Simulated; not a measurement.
# Nb4O5FK, a composed functional: a self-consistent calculation at fixed positions

Program: an electronic-structure code (development build), plane waves with its own PAW datasets. The cell is a slab in vacuum. It was generated, and needn't be a real material.

## Input

Lengths are in Å, energies in eV and positions fractional. Keys for the starting density, mixing and convergence are left out.

```yaml
crystal:
  lattice:
    - [8.477439, 0.0, 0.0]
    - [0.030195, -4.181907, 0.0]
    - [0.0, 0.0, 19.16274623]
  atoms:
    - { symbol: Nb, position: [0.998055, 0.99532, 0.44596507], spin: 1.0 }
    - { symbol: Nb, position: [0.993516, 0.49598, 0.55461332], spin: 1.0 }
    - { symbol: O, position: [0.988677, 0.006734, 0.55612356] }
    - { symbol: Nb, position: [0.238539, 0.499993, 0.44558971], spin: 1.0 }
    - { symbol: Nb, position: [0.758542, 0.502719, 0.44356899], spin: 1.0 }
    - { symbol: F, position: [0.49678, 0.497267, 0.44618927] }
    - { symbol: O, position: [0.250715, 0.499959, 0.55467831] }
    - { symbol: O, position: [0.247736, 0.997799, 0.4453027] }
    - { symbol: O, position: [0.741744, 0.505444, 0.55600744] }
    - { symbol: O, position: [0.743972, 0.000379, 0.44476375] }
    - { symbol: K, position: [0.492484, 0.015839, 0.55643101] }
kpoints:
  mp_grid: { grid: [2, 4, 1], shift: [0.5, 0.5, 0.0] }
magnetization:
  spin_polarized: true
scf:
  occupations: { method: fermi_dirac }
hamiltonian:
  pseudopotentials: { kind: paw }
  xc: { exchange: r2scan, correlation: pbe }
efield:
  axis: 3
  dipole_correction: true
  amplitude: -0.275
basis:
  ecutwfc: 500
```

## Result

- Free energy: -23452.7807 eV per cell, -2132.0710 eV per atom (its zero depends on the PAW datasets)
- Energy extrapolated to zero smearing: -23452.7506 eV per cell
- Valence electrons: 98
- k-points at the start of the run: 4
- Spin: collinear
- Total spin moment of the cell: about 0.9 μB

Electrons near each atom are the smooth valence density's integral over a sphere (radii in Å: Nb 1.40, O 0.95, F 0.96, K 1.40). The spheres may overlap, only waves up to 11 Å⁻¹ are summed, and the values aren't ionic charges. The spin moments are the program's own, from other spheres that don't overlap.

| Atom | Electrons | Spin moment, μB |
|---|---|---|
| Nb 1 | 11.43 | 0.05 |
| Nb 2 | 11.37 | -0.07 |
| O 3 | 5.75 | 0.00 |
| Nb 4 | 11.32 | 0.26 |
| Nb 5 | 11.27 | 0.25 |
| F 6 | 6.76 | 0.01 |
| O 7 | 5.63 | 0.00 |
| O 8 | 5.76 | -0.01 |
| O 9 | 5.62 | 0.00 |
| O 10 | 5.74 | -0.01 |
| K 11 | 7.81 | 0.00 |

Long-wave Fourier components of the smooth valence density, as the integral over the cell of the density times exp(-iG·r), in electrons:

| h k l | d, Å | Re | Im |
|---|---|---|---|
| 0 0 1 | 19.163 | -90.9 | -5.73 |
| 0 0 2 | 9.581 | 71.6 | 10.2 |
| 1 0 0 | 8.477 | 15.5 | 0.54 |
| 1 0 1 | 7.753 | -14.4 | 0.38 |
| 1 0 -1 | 7.753 | -14.2 | -1.23 |
| 0 0 3 | 6.388 | -44.4 | -12.6 |
| 1 0 2 | 6.349 | 11.2 | -1.59 |
| 1 0 -2 | 6.349 | 10.9 | 1.85 |
| 1 0 3 | 5.101 | -7.00 | 2.91 |
| 1 0 -3 | 5.101 | -6.52 | -2.41 |
| 0 0 4 | 4.791 | 15.1 | 13.1 |
| 2 0 0 | 4.239 | -2.76 | 1.18 |
| 0 1 0 | 4.182 | -12.6 | -0.53 |
| 1 0 4 | 4.171 | 2.82 | -3.97 |

This state isn't known to be the ground state.
